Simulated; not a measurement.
# Ti2Cl2O2, PBE: a self-consistent calculation at fixed positions

Program: an electronic-structure code (development build), plane waves with its own PAW datasets. The cell matches entry 1538554 of the Crystallography Open Database, at 1.021 times its volume per atom.

## Input

Lengths are in Å, energies in eV and positions fractional. Keys for the starting density, mixing and convergence are left out.

```yaml
crystal:
  lattice:
    - [3.815865, 0.0, 0.0]
    - [0.0, 3.403067, 0.0]
    - [0.0, 0.0, 8.084802]
  atoms:
    - { symbol: Ti, position: [0.0, 0.5, 0.122] }
    - { symbol: Ti, position: [0.5, 0.0, 0.878] }
    - { symbol: Cl, position: [0.0, 0.0, 0.32] }
    - { symbol: Cl, position: [0.5, 0.5, 0.68] }
    - { symbol: O, position: [0.0, 0.0, 0.935] }
    - { symbol: O, position: [0.5, 0.5, 0.065] }
kpoints:
  mp_grid: { grid: [5, 5, 3], shift: [0.5, 0.5, 0.0] }
magnetization:
  spin_polarized: false
scf:
  occupations: { method: fermi_dirac }
  lower_state_search: "off"
hamiltonian:
  pseudopotentials: { kind: paw }
  xc: pbe
basis:
  ecutwfc: 420
```

## Result

- Free energy: -8301.7305 eV per cell, -1383.6217 eV per atom (its zero depends on the PAW datasets)
- Energy extrapolated to zero smearing: -8301.6454 eV per cell
- Valence electrons: 50
- k-points at the start of the run: 18
- Spin: not polarised

Electrons near each atom are the smooth valence density's integral over a sphere (radii in Å: Ti 1.40, Cl 1.28, O 0.95). The spheres may overlap, only waves up to 11 Å⁻¹ are summed, and the values aren't ionic charges.

| Atom | Electrons |
|---|---|
| Ti 1 | 11.32 |
| Ti 2 | 11.32 |
| Cl 3 | 6.31 |
| Cl 4 | 6.31 |
| O 5 | 5.73 |
| O 6 | 5.73 |

Long-wave Fourier components of the smooth valence density, as its integral over the cell times exp(-iG·r), in electrons:

| h k l | d, Å | Re | Im |
|---|---|---|---|
| 0 0 1 | 8.085 | 20.9 | 0.00 |
| 0 0 2 | 4.042 | 1.56 | 0.00 |
| 1 0 1 | 3.451 | 0.00 | -14.7 |
| 1 0 -1 | 3.451 | 0.00 | 14.7 |
| 0 1 1 | 3.136 | 0.00 | 7.22 |
| 0 1 -1 | 3.136 | 0.00 | -7.22 |
| 1 0 2 | 2.775 | 0.00 | -2.68 |
| 1 0 -2 | 2.775 | 0.00 | 2.68 |
| 0 0 3 | 2.695 | -0.32 | 0.00 |
| 0 1 2 | 2.603 | 0.00 | 23.0 |
| 0 1 -2 | 2.603 | 0.00 | -23.0 |
| 1 1 0 | 2.540 | 0.61 | 0.00 |
| 1 -1 0 | 2.540 | 0.61 | 0.00 |
| 1 1 1 | 2.423 | -3.71 | 0.00 |

This state isn't known to be the ground state.
